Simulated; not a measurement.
# Br6Os2, HSE06: a self-consistent calculation at fixed positions

Program: an electronic-structure code (development build), plane waves with its own PAW datasets. The cell is a known structure type with other elements put in, then strained and with its atoms displaced. It was generated, and needn't be a real material.

## Input

Lengths are in Å, energies in eV and positions fractional. Keys for the starting density, mixing and convergence are left out.

```yaml
crystal:
  lattice:
    - [6.2696, -0.078695, 0.087584]
    - [3.203377, -5.647263, 0.056859]
    - [1.939395, -0.011097, -5.837608]
  atoms:
    - { symbol: Br, position: [0.391695, 0.688548, 0.260428] }
    - { symbol: Br, position: [0.906504, 0.643393, 0.766316] }
    - { symbol: Br, position: [0.5795, 0.355638, 0.773253] }
    - { symbol: Br, position: [0.044255, 0.363774, 0.213181] }
    - { symbol: Os, position: [0.172301, 0.661219, 0.983146] }
    - { symbol: Os, position: [0.836758, 0.36018, 0.013978] }
    - { symbol: Br, position: [0.238558, 0.008905, 0.768851] }
    - { symbol: Br, position: [0.755862, 0.047981, 0.232357] }
kpoints:
  mp_grid: { grid: [2, 2, 2], shift: [0, 0, 0] }
magnetization:
  spin_polarized: false
scf:
  occupations: { method: gaussian, width: 0.2498 }
hamiltonian:
  pseudopotentials: { kind: paw }
  xc: hse06
basis:
  ecutwfc: 420
```

## Result

The hybrid ran on the mesh above. Its free energy and density were then corrected to a 4×3×3 mesh, by adding the change that a PBE run showed between the two meshes.

- Free energy: -39480.1041 eV per cell, -4935.0130 eV per atom (its zero depends on the PAW datasets)
- Valence electrons: 74
- k-points at the start of the run: 8
- Spin: not polarised

Electrons near each atom are the smooth valence density's integral over a sphere (radii in Å: Br 1.40, Os 1.40). The spheres may overlap, only waves up to 11 Å⁻¹ are summed, and the values aren't ionic charges.

| Atom | Electrons |
|---|---|
| Br 1 | 6.11 |
| Br 2 | 6.33 |
| Br 3 | 6.27 |
| Br 4 | 6.69 |
| Os 5 | 14.74 |
| Os 6 | 15.35 |
| Br 7 | 6.11 |
| Br 8 | 6.17 |

Long-wave Fourier components of the smooth valence density, as its integral over the cell times exp(-iG·r), in electrons:

| h k l | d, Å | Re | Im |
|---|---|---|---|
| 0 0 1 | 5.864 | 30.5 | 0.35 |
| 0 1 0 | 5.607 | -17.2 | 0.12 |
| 1 1 0 | 5.329 | 12.7 | -2.90 |
| 1 0 0 | 5.220 | 14.0 | 0.34 |
| 1 1 1 | 4.604 | 8.17 | -2.86 |
| 1 0 1 | 4.545 | 15.5 | -0.46 |
| 0 1 -1 | 4.061 | -11.6 | 0.42 |
| 0 1 1 | 4.044 | -15.5 | -1.17 |
| 1 1 -1 | 3.505 | 8.79 | 0.45 |
| 1 0 -1 | 3.468 | 8.92 | 0.57 |
| 1 2 0 | 3.205 | -15.8 | 2.59 |
| 1 -1 0 | 3.134 | -21.2 | -1.10 |
| 2 1 1 | 3.063 | 16.8 | -2.62 |
| 1 2 1 | 3.021 | -0.88 | 0.10 |

This state isn't known to be the ground state.
